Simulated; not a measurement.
# Si6Sm3Ag6, r2SCAN: a self-consistent calculation at fixed positions

Program: an electronic-structure code (development build), plane waves with its own PAW datasets. The cell is a slab in vacuum. It was generated, and needn't be a real material.

## Input

Lengths are in Å, energies in eV and positions fractional. Keys for the starting density, mixing and convergence are left out.

```yaml
crystal:
  lattice:
    - [4.051101, 0.0, 0.0]
    - [-0.004186, -4.048994, 0.0]
    - [0.0, 0.0, 31.47247264]
  atoms:
    - { symbol: Si, position: [0.857968, 0.151516, 0.40519933] }
    - { symbol: Si, position: [0.33197, 0.70859, 0.56451281] }
    - { symbol: Si, position: [0.858432, 0.109935, 0.72992271] }
    - { symbol: Si, position: [0.808516, 0.222769, 0.30926239] }
    - { symbol: Si, position: [0.351205, 0.695559, 0.47966922] }
    - { symbol: Si, position: [0.774861, 0.247377, 0.64259195] }
    - { symbol: Sm, position: [0.258738, 0.699932, 0.35333163] }
    - { symbol: Sm, position: [0.808422, 0.188607, 0.52635517] }
    - { symbol: Sm, position: [0.34529, 0.717335, 0.69072451] }
    - { symbol: Ag, position: [0.850853, 0.715818, 0.27207329] }
    - { symbol: Ag, position: [0.328311, 0.236544, 0.44298294] }
    - { symbol: Ag, position: [0.871957, 0.644257, 0.59958439] }
    - { symbol: Ag, position: [0.301396, 0.273258, 0.27007729] }
    - { symbol: Ag, position: [0.856256, 0.700989, 0.44019305] }
    - { symbol: Ag, position: [0.297675, 0.214797, 0.60085417] }
kpoints:
  mp_grid: { grid: [5, 5, 1], shift: [0.5, 0.0, 0.0] }
magnetization:
  spin_polarized: false
scf:
  occupations: { method: fermi_dirac }
hamiltonian:
  pseudopotentials: { kind: paw }
  xc: r2scan
efield:
  axis: 3
  dipole_correction: true
basis:
  ecutwfc: 500
```

## Result

- Free energy: -74213.6194 eV per cell, -4947.5746 eV per atom (its zero depends on the PAW datasets)
- Energy extrapolated to zero smearing: -74213.3478 eV per cell
- Valence electrons: 186
- k-points at the start of the run: 13
- Spin: not polarised

Electrons near each atom are the smooth valence density's integral over a sphere (radii in Å: Si 1.40, Sm 1.40, Ag 1.40). The spheres may overlap, only waves up to 11 Å⁻¹ are summed, and the values aren't ionic charges.

| Atom | Electrons |
|---|---|
| Si 1 | 3.99 |
| Si 2 | 4.08 |
| Si 3 | 2.96 |
| Si 4 | 3.78 |
| Si 5 | 3.92 |
| Si 6 | 3.84 |
| Sm 7 | 13.72 |
| Sm 8 | 13.78 |
| Sm 9 | 13.68 |
| Ag 10 | 18.36 |
| Ag 11 | 18.74 |
| Ag 12 | 18.87 |
| Ag 13 | 18.32 |
| Ag 14 | 18.77 |
| Ag 15 | 18.79 |

Long-wave Fourier components of the smooth valence density, as the integral over the cell of the density times exp(-iG·r), in electrons:

| h k l | d, Å | Re | Im |
|---|---|---|---|
| 0 0 1 | 31.473 | -117 | -21.9 |
| 0 0 2 | 15.736 | 2.61 | -1.72 |
| 0 0 3 | 10.491 | 27.3 | 29.2 |
| 0 0 4 | 7.868 | 6.16 | -5.07 |
| 0 0 5 | 6.295 | -0.73 | -39.9 |
| 0 0 6 | 5.245 | -45.8 | 41.5 |
| 0 0 7 | 4.496 | 52.9 | -11.5 |
| 1 0 0 | 4.051 | 10.8 | -13.2 |
| 0 1 0 | 4.049 | -14.2 | 4.23 |
| 1 0 1 | 4.018 | -10.6 | -2.43 |
| 1 0 -1 | 4.018 | -6.04 | 10.3 |
| 0 1 1 | 4.016 | 8.25 | 7.28 |
| 0 1 -1 | 4.016 | 6.07 | -2.44 |
| 0 0 8 | 3.934 | -8.66 | 8.60 |

This state isn't known to be the ground state. Spin polarisation was switched off, and a magnetic state may lie much lower.
